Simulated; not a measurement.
# AgLiP2O7, r2SCAN: a self-consistent calculation at fixed positions

Program: an electronic-structure code (development build), plane waves with its own PAW datasets. The cell is a known structure type with other elements put in, then strained and with its atoms displaced. It was generated, and needn't be a real material.

## Input

Lengths are in Å, energies in eV and positions fractional. Keys for the starting density, mixing and convergence are left out.

```yaml
crystal:
  lattice:
    - [1.682237, -4.22135, 0.004551]
    - [2.82075, 2.209671, 4.124579]
    - [-2.607876, -2.139841, 3.970861]
  atoms:
    - { symbol: Ag, position: [0.723257, 0.931463, 0.535827] }
    - { symbol: Li, position: [0.720029, 0.278507, 0.892605] }
    - { symbol: P, position: [0.333684, 0.386814, 0.446333] }
    - { symbol: P, position: [0.100341, 0.805067, 0.024766] }
    - { symbol: O, position: [0.997326, 0.237433, 0.631809] }
    - { symbol: O, position: [0.468348, 0.25307, 0.257744] }
    - { symbol: O, position: [0.505305, 0.538123, 0.586642] }
    - { symbol: O, position: [0.228661, 0.523624, 0.17567] }
    - { symbol: O, position: [0.464772, 0.975167, 0.857977] }
    - { symbol: O, position: [0.951709, 0.659591, 0.880486] }
    - { symbol: O, position: [0.956472, 0.96411, 0.144682] }
kpoints:
  mp_grid: { grid: [4, 4, 4], shift: [0.5, 0.0, 0.0] }
magnetization:
  spin_polarized: false
scf:
  occupations: { method: gaussian, width: 0.0205 }
  lower_state_search: "off"
hamiltonian:
  pseudopotentials: { kind: paw }
  xc: r2scan
basis:
  ecutwfc: 500
```

## Result

- Free energy: -13303.9007 eV per cell, -1209.4455 eV per atom (its zero depends on the PAW datasets)
- Energy extrapolated to zero smearing: -13303.9007 eV per cell
- Valence electrons: 74
- k-points at the start of the run: 32
- Spin: not polarised

Electrons near each atom are the smooth valence density's integral over a sphere (radii in Å: Ag 1.40, Li 1.40, P 1.39, O 0.95). The spheres may overlap, only waves up to 11 Å⁻¹ are summed, and the values aren't ionic charges.

| Atom | Electrons |
|---|---|
| Ag 1 | 18.22 |
| Li 2 | 3.97 |
| P 3 | 10.04 |
| P 4 | 10.12 |
| O 5 | 5.84 |
| O 6 | 6.01 |
| O 7 | 6.02 |
| O 8 | 5.79 |
| O 9 | 5.77 |
| O 10 | 6.11 |
| O 11 | 6.13 |

Long-wave Fourier components of the smooth valence density, as its integral over the cell times exp(-iG·r), in electrons:

| h k l | d, Å | Re | Im |
|---|---|---|---|
| 0 1 0 | 5.268 | 10.2 | 3.14 |
| 0 0 1 | 5.011 | -8.85 | 3.73 |
| 1 0 0 | 4.346 | -1.58 | 9.12 |
| 0 1 1 | 4.044 | -9.16 | 7.35 |
| 1 -1 0 | 3.787 | 6.91 | 12.5 |
| 1 0 1 | 3.739 | -0.16 | -12.1 |
| 0 1 -1 | 3.323 | -0.65 | -0.34 |
| 1 -1 1 | 3.116 | -15.4 | -25.7 |
| 1 1 0 | 3.040 | -3.92 | 19.6 |
| 1 1 1 | 2.987 | 14.6 | -8.12 |
| 1 0 -1 | 2.962 | 16.6 | -11.6 |
| 1 -1 -1 | 2.935 | -8.20 | -12.8 |
| 0 2 0 | 2.634 | 10.3 | 6.67 |
| 0 2 1 | 2.544 | -2.67 | -8.21 |

This state isn't known to be the ground state.
